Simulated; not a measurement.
# YSb, a composed functional: a self-consistent calculation at fixed positions

Program: an electronic-structure code (development build), plane waves with its own PAW datasets. The cell is a known structure type with other elements put in, at an estimated volume. It was generated, and needn't be a real material.

## Input

Lengths are in Å, energies in eV and positions fractional. Keys for the starting density, mixing and convergence are left out.

```yaml
crystal:
  lattice:
    - [0.0, 3.147085, 3.147085]
    - [3.147085, 0.0, 3.147085]
    - [3.147085, 3.147085, 0.0]
  atoms:
    - { symbol: "Y", position: [0.0, 0.0, 0.0] }
    - { symbol: Sb, position: [0.5, 0.5, 0.5] }
kpoints:
  mp_grid: { grid: [5, 5, 5], shift: [0.0, 0.0, 0.0] }
magnetization:
  spin_polarized: false
scf:
  occupations: { method: fermi_dirac, width: 0.0529 }
  lower_state_search: "off"
hamiltonian:
  pseudopotentials: { kind: paw }
  xc: { exchange: { rpw86: 0.31, slater: 0.69 }, correlation: pbe }
basis:
  ecutwfc: 420
```

## Result

- Free energy: -10118.9467 eV per cell, -5059.4733 eV per atom (its zero depends on the PAW datasets)
- Energy extrapolated to zero smearing: -10118.9433 eV per cell
- Valence electrons: 26
- k-points at the start of the run: 10
- Spin: not polarised

Electrons near each atom are the smooth valence density's integral over a sphere (radii in Å: Y 1.40, Sb 1.40). The spheres may overlap, only waves up to 11 Å⁻¹ are summed, and the values aren't ionic charges.

| Atom | Electrons |
|---|---|
| Y 1 | 8.77 |
| Sb 2 | 13.24 |

Long-wave Fourier components of the smooth valence density, as its integral over the cell times exp(-iG·r), in electrons:

| h k l | d, Å | Re | Im |
|---|---|---|---|
| 1 1 1 | 3.634 | -4.01 | 0.00 |
| 0 0 1 | 3.634 | -4.01 | 0.00 |
| 0 1 0 | 3.634 | -4.01 | 0.00 |
| 1 0 0 | 3.634 | -4.01 | 0.00 |
| 0 1 1 | 3.147 | 14.7 | 0.00 |
| 1 0 1 | 3.147 | 14.7 | 0.00 |
| 1 1 0 | 3.147 | 14.7 | 0.00 |
| 1 1 2 | 2.225 | 10.0 | 0.00 |
| 1 2 1 | 2.225 | 10.0 | 0.00 |
| 1 -1 0 | 2.225 | 10.0 | 0.00 |
| 2 1 1 | 2.225 | 10.0 | 0.00 |
| 0 1 -1 | 2.225 | 10.0 | 0.00 |
| 1 0 -1 | 2.225 | 10.0 | 0.00 |
| 1 2 2 | 1.898 | -2.84 | 0.00 |

This state isn't known to be the ground state.
